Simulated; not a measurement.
# Rb2NaCrF6, PBE: a self-consistent calculation at fixed positions

Program: an electronic-structure code (development build), plane waves with its own PAW datasets. The cell is strained, with displaced atoms. It was generated, and needn't be a real material. It carries a charge of +1 e.

## Input

Lengths are in Å, energies in eV and positions fractional. Keys for the starting density, mixing and convergence are left out.

```yaml
crystal:
  lattice:
    - [0.143187, 4.215467, 4.139866]
    - [4.317168, -0.057379, 4.340433]
    - [4.222027, 4.320893, 0.037761]
  atoms:
    - { symbol: Rb, position: [0.250619, 0.245901, 0.25561] }
    - { symbol: Rb, position: [0.75462, 0.747388, 0.747998] }
    - { symbol: Na, position: [0.502109, 0.490002, 0.503058] }
    - { symbol: Cr, position: [0.003975, 0.003146, 0.997285] }
    - { symbol: F, position: [0.776241, 0.231285, 0.232643] }
    - { symbol: F, position: [0.232157, 0.769972, 0.223595] }
    - { symbol: F, position: [0.215657, 0.776439, 0.780747] }
    - { symbol: F, position: [0.770922, 0.236714, 0.764185] }
    - { symbol: F, position: [0.226711, 0.228846, 0.766853] }
    - { symbol: F, position: [0.772169, 0.778588, 0.225986] }
kpoints:
  mp_grid: { grid: [4, 4, 4], shift: [0.0, 0.0, 0.0] }
magnetization:
  spin_polarized: false
scf:
  occupations: { method: fermi_dirac, width: 0.0423 }
  lower_state_search: "off"
hamiltonian:
  pseudopotentials: { kind: paw }
  xc: pbe
total_charge: 1
basis:
  ecutwfc: 420
```

## Result

- Free energy: -16263.9828 eV per cell, -1626.3983 eV per atom (its zero depends on the PAW datasets)
- Energy extrapolated to zero smearing: -16263.9086 eV per cell
- Valence electrons: 82
- k-points at the start of the run: 36
- Spin: not polarised

Electrons near each atom are the smooth valence density's integral over a sphere (radii in Å: Rb 1.40, Na 1.40, Cr 1.40, F 0.96). The spheres may overlap, only waves up to 11 Å⁻¹ are summed, and the values aren't ionic charges.

| Atom | Electrons |
|---|---|
| Rb 1 | 7.44 |
| Rb 2 | 7.44 |
| Na 3 | 8.36 |
| Cr 4 | 14.02 |
| F 5 | 6.66 |
| F 6 | 6.65 |
| F 7 | 6.67 |
| F 8 | 6.65 |
| F 9 | 6.67 |
| F 10 | 6.66 |

Long-wave Fourier components of the smooth valence density, as the integral over the cell of the density times exp(-iG·r), in electrons:

| h k l | d, Å | Re | Im |
|---|---|---|---|
| 0 1 0 | 5.029 | 9.02 | -0.86 |
| 1 1 1 | 4.941 | 9.17 | -0.58 |
| 0 0 1 | 4.877 | 8.59 | 0.34 |
| 1 0 0 | 4.719 | 9.55 | -0.08 |
| 1 0 1 | 4.294 | 19.3 | -0.24 |
| 1 1 0 | 4.214 | 19.5 | -0.30 |
| 0 1 1 | 4.193 | 19.6 | 1.19 |
| 0 1 -1 | 3.068 | 14.2 | 1.82 |
| 1 2 1 | 3.061 | 14.3 | 1.09 |
| 1 1 2 | 3.020 | 14.0 | 0.50 |
| 1 -1 0 | 2.981 | 13.9 | -1.22 |
| 2 1 1 | 2.951 | 13.8 | -0.77 |
| 1 0 -1 | 2.891 | 13.7 | -1.38 |
| 1 -1 1 | 2.612 | 1.67 | 0.61 |

This state isn't known to be the ground state. Spin polarisation was switched off, and a magnetic state may lie much lower.
